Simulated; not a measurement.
# F12BiAg, a composed functional: a self-consistent calculation at fixed positions

Program: an electronic-structure code (development build), plane waves with its own PAW datasets. The cell is a crystal's, with a point defect. It was generated, and needn't be a real material.

## Input

Lengths are in Å, energies in eV and positions fractional. Keys for the starting density, mixing and convergence are left out.

```yaml
crystal:
  lattice:
    - [5.175384, -0.020373, 0.007699]
    - [2.311777, 5.039322, 0.013376]
    - [0.169256, 2.303584, 8.672725]
  atoms:
    - { symbol: F, position: [0.361696, 0.216995, 0.213595] }
    - { symbol: F, position: [0.668756, 0.758717, 0.775316] }
    - { symbol: F, position: [0.144241, 0.803214, 0.282072] }
    - { symbol: F, position: [0.871271, 0.196502, 0.739071] }
    - { symbol: F, position: [0.663338, 0.758663, 0.13648] }
    - { symbol: F, position: [0.297508, 0.234834, 0.866589] }
    - { symbol: F, position: [0.789926, 0.234986, 0.370089] }
    - { symbol: F, position: [0.205514, 0.776119, 0.620595] }
    - { symbol: Bi, position: [0.286467, 0.982319, 0.773951] }
    - { symbol: F, position: [0.697772, 0.780117, 0.428743] }
    - { symbol: F, position: [0.334409, 0.235552, 0.57406] }
    - { symbol: F, position: [0.794984, 0.231311, 0.047702] }
    - { symbol: F, position: [0.213334, 0.747155, 0.938822] }
    - { symbol: Ag, position: [0.489877, 0.454772, 0.518021] }
kpoints:
  mp_grid: { grid: [4, 4, 2], shift: [0.5, 0.0, 0.0] }
magnetization:
  spin_polarized: false
scf:
  occupations: { method: fermi_dirac }
  lower_state_search: "off"
hamiltonian:
  pseudopotentials: { kind: paw }
  xc: { exchange: pbe, correlation: lyp }
total_charge: 2
basis:
  ecutwfc: 420
```

## Result

- Free energy: -29651.1656 eV per cell, -2117.9404 eV per atom (its zero depends on the PAW datasets)
- Energy extrapolated to zero smearing: -29650.6507 eV per cell
- Valence electrons: 116
- k-points at the start of the run: 16
- Spin: not polarised

Electrons near each atom are the smooth valence density's integral over a sphere (radii in Å: F 0.96, Bi 1.40, Ag 1.40). The spheres may overlap, only waves up to 11 Å⁻¹ are summed, and the values aren't ionic charges.

| Atom | Electrons |
|---|---|
| F 1 | 6.14 |
| F 2 | 6.68 |
| F 3 | 6.21 |
| F 4 | 6.62 |
| F 5 | 6.15 |
| F 6 | 6.71 |
| F 7 | 6.31 |
| F 8 | 6.58 |
| Bi 9 | 13.82 |
| F 10 | 6.28 |
| F 11 | 6.85 |
| F 12 | 6.14 |
| F 13 | 6.62 |
| Ag 14 | 18.16 |

Long-wave Fourier components of the smooth valence density, as its integral over the cell times exp(-iG·r), in electrons:

| h k l | d, Å | Re | Im |
|---|---|---|---|
| 0 0 1 | 8.668 | -14.6 | 15.8 |
| 0 1 0 | 4.877 | 6.57 | -3.01 |
| 0 1 1 | 4.816 | 15.3 | 11.0 |
| 1 0 0 | 4.692 | -20.3 | -11.4 |
| 1 1 0 | 4.444 | 14.5 | -5.09 |
| 0 0 2 | 4.334 | -2.90 | 1.32 |
| 1 0 -1 | 4.296 | -2.48 | 1.07 |
| 1 1 1 | 4.217 | 0.46 | -8.44 |
| 1 0 1 | 3.976 | 29.2 | -2.76 |
| 0 1 -1 | 3.846 | 12.5 | -4.31 |
| 0 1 2 | 3.758 | -27.3 | 0.81 |
| 1 1 -1 | 3.736 | -23.1 | -8.03 |
| 1 1 2 | 3.362 | 18.8 | 13.3 |
| 1 0 -2 | 3.341 | -11.4 | 0.31 |

This state isn't known to be the ground state.
